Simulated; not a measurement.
# Sn2LaNi2, HSE06: a self-consistent calculation at fixed positions

Program: an electronic-structure code (development build), plane waves with its own PAW datasets. The cell is strained, with displaced atoms. It was generated, and needn't be a real material.

## Input

Lengths are in Å, energies in eV and positions fractional. Keys for the starting density, mixing and convergence are left out.

```yaml
crystal:
  lattice:
    - [-0.00356, 4.481504, -0.000634]
    - [4.484825, -0.00356, 0.006499]
    - [2.23321, 2.239696, -5.122938]
  atoms:
    - { symbol: Sn, position: [0.413469, 0.336915, 0.280176] }
    - { symbol: Sn, position: [0.576248, 0.608525, 0.813532] }
    - { symbol: La, position: [0.044691, 0.947397, 0.004034] }
    - { symbol: Ni, position: [0.69608, 0.256312, 0.487846] }
    - { symbol: Ni, position: [0.223276, 0.729905, 0.514437] }
kpoints:
  mp_grid: { grid: [3, 3, 2], shift: [0, 0, 0] }
magnetization:
  spin_polarized: false
scf:
  occupations: { method: gaussian, width: 0.2695 }
hamiltonian:
  pseudopotentials: { kind: paw }
  xc: hse06
basis:
  ecutwfc: 420
```

## Result

The hybrid ran on the mesh above. Its free energy and density were then corrected to a 5×5×4 mesh, by adding the change that a PBE run showed between the two meshes.

- Free energy: -29986.3961 eV per cell, -5997.2792 eV per atom (its zero depends on the PAW datasets)
- Valence electrons: 75
- k-points at the start of the run: 10
- Spin: not polarised

Electrons near each atom are the smooth valence density's integral over a sphere (radii in Å: Sn 1.40, La 1.40, Ni 1.38). The spheres may overlap, only waves up to 11 Å⁻¹ are summed, and the values aren't ionic charges.

| Atom | Electrons |
|---|---|
| Sn 1 | 12.96 |
| Sn 2 | 12.57 |
| La 3 | 8.18 |
| Ni 4 | 18.00 |
| Ni 5 | 17.60 |

Long-wave Fourier components of the smooth valence density, as its integral over the cell times exp(-iG·r), in electrons:

| h k l | d, Å | Re | Im |
|---|---|---|---|
| 0 0 1 | 5.126 | -22.8 | -0.64 |
| 0 1 0 | 4.113 | -10.1 | -0.40 |
| 1 0 1 | 4.107 | -0.51 | 2.47 |
| 1 0 0 | 4.106 | -14.5 | -2.93 |
| 0 1 1 | 4.104 | -10.8 | 3.89 |
| 1 -1 0 | 3.173 | -7.71 | -10.5 |
| 1 1 1 | 3.168 | -5.65 | -9.50 |
| 0 1 -1 | 2.722 | 16.4 | 5.93 |
| 1 0 2 | 2.718 | 6.16 | -8.56 |
| 1 0 -1 | 2.717 | 8.74 | 1.02 |
| 0 1 2 | 2.714 | 11.9 | -1.97 |
| 1 -1 1 | 2.700 | 24.0 | 4.69 |
| 1 1 0 | 2.697 | 31.0 | 8.38 |
| 1 -1 -1 | 2.695 | 34.2 | 4.88 |

This state isn't known to be the ground state.
